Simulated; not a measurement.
# Rb2Sm2Hg2Se6, r2SCAN: a self-consistent calculation at fixed positions

Program: an electronic-structure code (development build), plane waves with its own PAW datasets. The cell is a known structure type with other elements put in, then strained and with its atoms displaced. It was generated, and needn't be a real material.

## Input

Lengths are in Å, energies in eV and positions fractional. Keys for the starting density, mixing and convergence are left out.

```yaml
crystal:
  lattice:
    - [4.310558, 0.004449, -0.002325]
    - [2.147054, -7.965908, 0.011318]
    - [0.006033, 0.017518, -11.172091]
  atoms:
    - { symbol: Rb, position: [0.787777, 0.527264, 0.746883] }
    - { symbol: Rb, position: [0.272171, 0.477978, 0.261747] }
    - { symbol: Sm, position: [0.951606, 0.009599, 0.997647] }
    - { symbol: Sm, position: [0.006552, 0.023808, 0.497291] }
    - { symbol: Hg, position: [0.429743, 0.102663, 0.753723] }
    - { symbol: Hg, position: [0.576286, 0.915261, 0.266382] }
    - { symbol: Se, position: [0.367083, 0.246903, 0.963682] }
    - { symbol: Se, position: [0.635953, 0.763591, 0.459573] }
    - { symbol: Se, position: [0.636143, 0.759979, 0.054217] }
    - { symbol: Se, position: [0.406694, 0.247524, 0.538271] }
    - { symbol: Se, position: [0.093907, 0.872065, 0.759102] }
    - { symbol: Se, position: [0.932629, 0.113812, 0.24437] }
kpoints:
  mp_grid: { grid: [4, 3, 2], shift: [0.5, 0.5, 0.5] }
magnetization:
  spin_polarized: false
scf:
  occupations: { method: fermi_dirac }
  lower_state_search: standard
hamiltonian:
  pseudopotentials: { kind: paw }
  xc: r2scan
basis:
  ecutwfc: 500
```

## Result

- Free energy: -83602.5414 eV per cell, -6966.8784 eV per atom (its zero depends on the PAW datasets)
- Energy extrapolated to zero smearing: -83602.3078 eV per cell
- Valence electrons: 186
- k-points at the start of the run: 12
- Spin: not polarised

Electrons near each atom are the smooth valence density's integral over a sphere (radii in Å: Rb 1.40, Sm 1.40, Hg 1.40, Se 1.40). The spheres may overlap, only waves up to 11 Å⁻¹ are summed, and the values aren't ionic charges.

| Atom | Electrons |
|---|---|
| Rb 1 | 7.44 |
| Rb 2 | 7.45 |
| Sm 3 | 13.63 |
| Sm 4 | 13.61 |
| Hg 5 | 18.60 |
| Hg 6 | 18.71 |
| Se 7 | 15.07 |
| Se 8 | 15.09 |
| Se 9 | 15.03 |
| Se 10 | 15.10 |
| Se 11 | 15.04 |
| Se 12 | 15.16 |

Long-wave Fourier components of the smooth valence density, as its integral over the cell times exp(-iG·r), in electrons:

| h k l | d, Å | Re | Im |
|---|---|---|---|
| 0 0 1 | 11.172 | -1.19 | -1.82 |
| 0 1 0 | 7.968 | 68.4 | -3.48 |
| 0 1 -1 | 6.497 | -12.5 | 2.39 |
| 0 1 1 | 6.478 | 12.9 | -2.48 |
| 0 0 2 | 5.586 | -1.11 | 4.13 |
| 0 1 -2 | 4.581 | -7.37 | -7.56 |
| 0 1 2 | 4.567 | -9.46 | 0.26 |
| 1 0 0 | 4.163 | -19.3 | 4.20 |
| 1 1 0 | 4.159 | -23.9 | 6.07 |
| 0 2 0 | 3.984 | -6.41 | -3.14 |
| 1 0 1 | 3.904 | 27.9 | 1.38 |
| 1 0 -1 | 3.899 | -20.2 | -0.76 |
| 1 1 1 | 3.898 | -8.22 | 2.68 |
| 1 1 -1 | 3.897 | 8.87 | 2.12 |

This state isn't known to be the ground state.
